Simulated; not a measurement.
# BaYb2NiO5, PBE: a self-consistent calculation at fixed positions

Program: an electronic-structure code (development build), plane waves with its own PAW datasets. The cell matches entry 1006060 of the Crystallography Open Database, at 0.991 times its volume per atom.

## Input

Lengths are in Å, energies in eV and positions fractional. Keys for the starting density, mixing and convergence are left out.

```yaml
crystal:
  lattice:
    - [0.0, 5.689149, 0.0]
    - [3.733316, 0.0, 0.0]
    - [1.866658, 2.844574, -5.503042]
  atoms:
    - { symbol: Ba, position: [0.5, 0.5, 0.0] }
    - { symbol: Yb, position: [0.20323, 0.70323, 0.59354] }
    - { symbol: Yb, position: [0.79677, 0.29677, 0.40646] }
    - { symbol: Ni, position: [0.0, 0.0, 0.0] }
    - { symbol: O, position: [0.3897, 0.1504, 0.6992] }
    - { symbol: O, position: [0.9111, 0.1504, 0.6992] }
    - { symbol: O, position: [0.6103, 0.8496, 0.3008] }
    - { symbol: O, position: [0.0889, 0.8496, 0.3008] }
    - { symbol: O, position: [0.0, 0.5, 0.0] }
kpoints:
  mp_grid: { grid: [4, 5, 3], shift: [0.5, 0.0, 0.0] }
magnetization:
  spin_polarized: false
scf:
  occupations: { method: fermi_dirac }
  lower_state_search: "off"
hamiltonian:
  pseudopotentials: { kind: paw }
  xc: pbe
basis:
  ecutwfc: 420
```

## Result

- Free energy: -42225.3599 eV per cell, -4691.7067 eV per atom (its zero depends on the PAW datasets)
- Energy extrapolated to zero smearing: -42225.1163 eV per cell
- Valence electrons: 106
- k-points at the start of the run: 30
- Spin: not polarised

Electrons near each atom are the smooth valence density's integral over a sphere (radii in Å: Ba 1.40, Yb 1.40, Ni 1.38, O 0.95). The spheres may overlap, only waves up to 11 Å⁻¹ are summed, and the values aren't ionic charges.

| Atom | Electrons |
|---|---|
| Ba 1 | 7.38 |
| Yb 2 | 22.28 |
| Yb 3 | 22.28 |
| Ni 4 | 18.17 |
| O 5 | 5.67 |
| O 6 | 5.67 |
| O 7 | 5.67 |
| O 8 | 5.67 |
| O 9 | 5.79 |

Long-wave Fourier components of the smooth valence density, as its integral over the cell times exp(-iG·r), in electrons:

| h k l | d, Å | Re | Im |
|---|---|---|---|
| 0 0 1 | 5.503 | -13.0 | 0.00 |
| 1 0 0 | 5.054 | 27.7 | 0.00 |
| 1 0 1 | 5.054 | 27.7 | 0.00 |
| 0 1 0 | 3.535 | 6.31 | 0.00 |
| 0 1 1 | 3.535 | 6.31 | 0.00 |
| 1 1 1 | 3.121 | -19.7 | 0.00 |
| 1 -1 0 | 3.121 | -19.7 | 0.00 |
| 1 0 2 | 3.083 | -12.3 | 0.00 |
| 1 0 -1 | 3.083 | -12.3 | 0.00 |
| 2 0 1 | 2.845 | 34.9 | 0.00 |
| 0 0 2 | 2.752 | 18.3 | 0.00 |
| 1 1 0 | 2.715 | 36.7 | 0.00 |
| 1 1 2 | 2.715 | 36.7 | 0.00 |
| 1 -1 1 | 2.715 | 36.7 | 0.00 |

This state isn't known to be the ground state.
